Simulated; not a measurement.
# F6I2Sn4, PBE: a self-consistent calculation at fixed positions

Program: an electronic-structure code (development build), plane waves with its own PAW datasets. The cell is strained, with displaced atoms. It was generated, and needn't be a real material.

## Input

Lengths are in Å, energies in eV and positions fractional. Keys for the starting density, mixing and convergence are left out.

```yaml
crystal:
  lattice:
    - [-0.139375, 4.484882, -0.007908]
    - [6.712214, -2.457705, -0.057861]
    - [0.085521, 0.016898, -9.405679]
  atoms:
    - { symbol: F, position: [0.190968, 0.403454, 0.485863] }
    - { symbol: F, position: [0.813107, 0.606573, 0.966896] }
    - { symbol: F, position: [0.171145, 0.413804, 0.007974] }
    - { symbol: F, position: [0.822414, 0.586016, 0.516596] }
    - { symbol: I, position: [0.026828, 0.058356, 0.730117] }
    - { symbol: I, position: [0.977633, 0.985849, 0.24377] }
    - { symbol: F, position: [0.297691, 0.59655, 0.715507] }
    - { symbol: F, position: [0.71019, 0.428657, 0.225871] }
    - { symbol: Sn, position: [0.396293, 0.717129, 0.54702] }
    - { symbol: Sn, position: [0.653785, 0.279322, 0.084832] }
    - { symbol: Sn, position: [0.373074, 0.69334, 0.929354] }
    - { symbol: Sn, position: [0.616807, 0.2781, 0.399506] }
kpoints:
  mp_grid: { grid: [4, 3, 2], shift: [0.0, 0.0, 0.0] }
magnetization:
  spin_polarized: false
scf:
  occupations: { method: fermi_dirac }
  lower_state_search: "off"
hamiltonian:
  pseudopotentials: { kind: paw }
  xc: pbe
basis:
  ecutwfc: 420
```

## Result

- Free energy: -43972.2772 eV per cell, -3664.3564 eV per atom (its zero depends on the PAW datasets)
- Energy extrapolated to zero smearing: -43972.2772 eV per cell
- Valence electrons: 132
- k-points at the start of the run: 14
- Spin: not polarised

Electrons near each atom are the smooth valence density's integral over a sphere (radii in Å: F 0.96, I 1.40, Sn 1.40). The spheres may overlap, only waves up to 11 Å⁻¹ are summed, and the values aren't ionic charges.

| Atom | Electrons |
|---|---|
| F 1 | 6.69 |
| F 2 | 6.69 |
| F 3 | 6.75 |
| F 4 | 6.68 |
| I 5 | 15.08 |
| I 6 | 15.10 |
| F 7 | 6.87 |
| F 8 | 7.03 |
| Sn 9 | 12.61 |
| Sn 10 | 12.97 |
| Sn 11 | 12.19 |
| Sn 12 | 12.25 |

Long-wave Fourier components of the smooth valence density, as the integral over the cell of the density times exp(-iG·r), in electrons:

| h k l | d, Å | Re | Im |
|---|---|---|---|
| 0 0 1 | 9.404 | -1.96 | -3.71 |
| 0 1 0 | 6.632 | -15.2 | -3.45 |
| 0 1 1 | 5.468 | -23.7 | -2.66 |
| 0 1 -1 | 5.373 | 19.6 | 0.24 |
| 0 0 2 | 4.702 | 10.7 | -3.96 |
| 1 -1 0 | 4.327 | 5.02 | 5.66 |
| 1 0 0 | 4.163 | 3.82 | 1.54 |
| 1 -1 -1 | 3.933 | 22.9 | -4.69 |
| 1 -1 1 | 3.928 | -27.6 | 1.10 |
| 0 1 2 | 3.870 | -40.1 | 5.89 |
| 1 0 1 | 3.821 | 26.6 | 5.80 |
| 0 1 -2 | 3.803 | -35.8 | 11.4 |
| 1 0 -1 | 3.793 | -23.0 | 1.82 |
| 0 2 0 | 3.316 | 2.07 | -9.60 |

This state isn't known to be the ground state.
